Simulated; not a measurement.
# AuPtY2O4, BLYP: a self-consistent calculation at fixed positions

Program: an electronic-structure code (development build), plane waves with its own PAW datasets. The cell is a crystal's, with a point defect. It was generated, and needn't be a real material.

## Input

Lengths are in Å, energies in eV and positions fractional. Keys for the starting density, mixing and convergence are left out.

```yaml
crystal:
  lattice:
    - [1.789831, 3.096028, 0.007665]
    - [-1.79206, 3.097314, 0.000387]
    - [0.025161, 0.016071, 12.401515]
  atoms:
    - { symbol: Au, position: [0.35129, 0.365666, 0.260586] }
    - { symbol: Pt, position: [0.711082, 0.628423, 0.758986] }
    - { symbol: "Y", position: [0.008845, 0.987574, 0.993274] }
    - { symbol: "Y", position: [0.00344, 0.011701, 0.49575] }
    - { symbol: O, position: [0.312579, 0.358579, 0.090624] }
    - { symbol: O, position: [0.675164, 0.622423, 0.581608] }
    - { symbol: O, position: [0.338184, 0.304379, 0.417651] }
    - { symbol: O, position: [0.694355, 0.613503, 0.923064] }
kpoints:
  mp_grid: { grid: [6, 6, 2], shift: [0.5, 0.0, 0.5] }
magnetization:
  spin_polarized: false
scf:
  occupations: { method: fermi_dirac, width: 0.1019 }
  lower_state_search: "off"
hamiltonian:
  pseudopotentials: { kind: paw }
  xc: blyp
total_charge: -2
basis:
  ecutwfc: 420
```

## Result

- Free energy: -35709.6369 eV per cell, -4463.7046 eV per atom (its zero depends on the PAW datasets)
- Energy extrapolated to zero smearing: -35709.5830 eV per cell
- Valence electrons: 85
- k-points at the start of the run: 36
- Spin: not polarised

Electrons near each atom are the smooth valence density's integral over a sphere (radii in Å: Au 1.40, Pt 1.40, Y 1.40, O 0.95). The spheres may overlap, only waves up to 11 Å⁻¹ are summed, and the values aren't ionic charges.

| Atom | Electrons |
|---|---|
| Au 1 | 18.08 |
| Pt 2 | 17.00 |
| Y 3 | 9.16 |
| Y 4 | 9.19 |
| O 5 | 5.72 |
| O 6 | 5.74 |
| O 7 | 5.84 |
| O 8 | 5.82 |

Long-wave Fourier components of the smooth valence density, as its integral over the cell times exp(-iG·r), in electrons:

| h k l | d, Å | Re | Im |
|---|---|---|---|
| 0 0 1 | 12.401 | -0.32 | -1.24 |
| 0 0 2 | 6.201 | -3.63 | 4.75 |
| 0 0 3 | 4.134 | 0.16 | 1.04 |
| 0 1 0 | 3.102 | -16.1 | -2.60 |
| 0 0 4 | 3.100 | 25.3 | -3.60 |
| 1 0 0 | 3.100 | -6.76 | 0.99 |
| 1 1 0 | 3.097 | -5.57 | 0.87 |
| 1 0 1 | 3.011 | -26.7 | 5.91 |
| 0 1 -1 | 3.010 | 22.2 | 3.02 |
| 0 1 1 | 3.007 | -24.7 | 1.91 |
| 1 1 1 | 3.006 | 28.7 | -2.49 |
| 1 0 -1 | 3.004 | 29.3 | -3.66 |
| 1 1 -1 | 3.003 | -28.2 | 1.79 |
| 1 0 2 | 2.778 | 14.3 | -1.09 |

This state isn't known to be the ground state.
